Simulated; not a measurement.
# Mo2S4, a composed functional: a self-consistent calculation at fixed positions

Program: an electronic-structure code (development build), plane waves with its own PAW datasets. The cell is a known structure type with other elements put in, at an estimated volume. It was generated, and needn't be a real material.

## Input

Lengths are in Å, energies in eV and positions fractional. Keys for the starting density, mixing and convergence are left out.

```yaml
crystal:
  lattice:
    - [3.7748265, 0.0, 0.0]
    - [0.0, 3.7748265, 0.0]
    - [0.0, 0.0, 7.62241149]
  atoms:
    - { symbol: Mo, position: [0.0, 0.0, 0.018] }
    - { symbol: Mo, position: [0.5, 0.5, 0.482] }
    - { symbol: S, position: [0.0, 0.0, 0.385] }
    - { symbol: S, position: [0.5, 0.5, 0.115] }
    - { symbol: S, position: [0.5, 0.0, 0.75] }
    - { symbol: S, position: [0.0, 0.5, 0.75] }
kpoints:
  mp_grid: { grid: [5, 5, 3], shift: [0.0, 0.0, 0.5] }
magnetization:
  spin_polarized: false
scf:
  occupations: { method: fermi_dirac }
  lower_state_search: "off"
hamiltonian:
  pseudopotentials: { kind: paw }
  xc: { exchange: slater, correlation: none }
basis:
  ecutwfc: 420
```

## Result

- Free energy: -12813.6702 eV per cell, -2135.6117 eV per atom (its zero depends on the PAW datasets)
- Energy extrapolated to zero smearing: -12813.5115 eV per cell
- Valence electrons: 52
- k-points at the start of the run: 12
- Spin: not polarised

Electrons near each atom are the smooth valence density's integral over a sphere (radii in Å: Mo 1.40, S 1.32). The spheres may overlap, only waves up to 11 Å⁻¹ are summed, and the values aren't ionic charges.

| Atom | Electrons |
|---|---|
| Mo 1 | 12.22 |
| Mo 2 | 12.22 |
| S 3 | 5.17 |
| S 4 | 5.17 |
| S 5 | 5.17 |
| S 6 | 5.17 |

Long-wave Fourier components of the smooth valence density, as its integral over the cell times exp(-iG·r), in electrons:

| h k l | d, Å | Re | Im |
|---|---|---|---|
| 0 0 1 | 7.622 | 0.00 | 0.67 |
| 0 0 2 | 3.811 | 12.1 | 0.00 |
| 0 1 1 | 3.383 | 12.3 | 0.00 |
| 0 1 -1 | 3.383 | 12.3 | 0.00 |
| 1 0 1 | 3.383 | 12.3 | 0.00 |
| 1 0 -1 | 3.383 | 12.3 | 0.00 |
| 0 1 2 | 2.682 | 0.00 | 1.11 |
| 0 1 -2 | 2.682 | 0.00 | -1.11 |
| 1 0 2 | 2.682 | 0.00 | 1.11 |
| 1 0 -2 | 2.682 | 0.00 | -1.11 |
| 1 1 0 | 2.669 | 13.3 | 0.00 |
| 1 -1 0 | 2.669 | 13.3 | 0.00 |
| 0 0 3 | 2.541 | 0.00 | -10.5 |
| 1 1 1 | 2.519 | 0.00 | -7.22 |

This state isn't known to be the ground state.
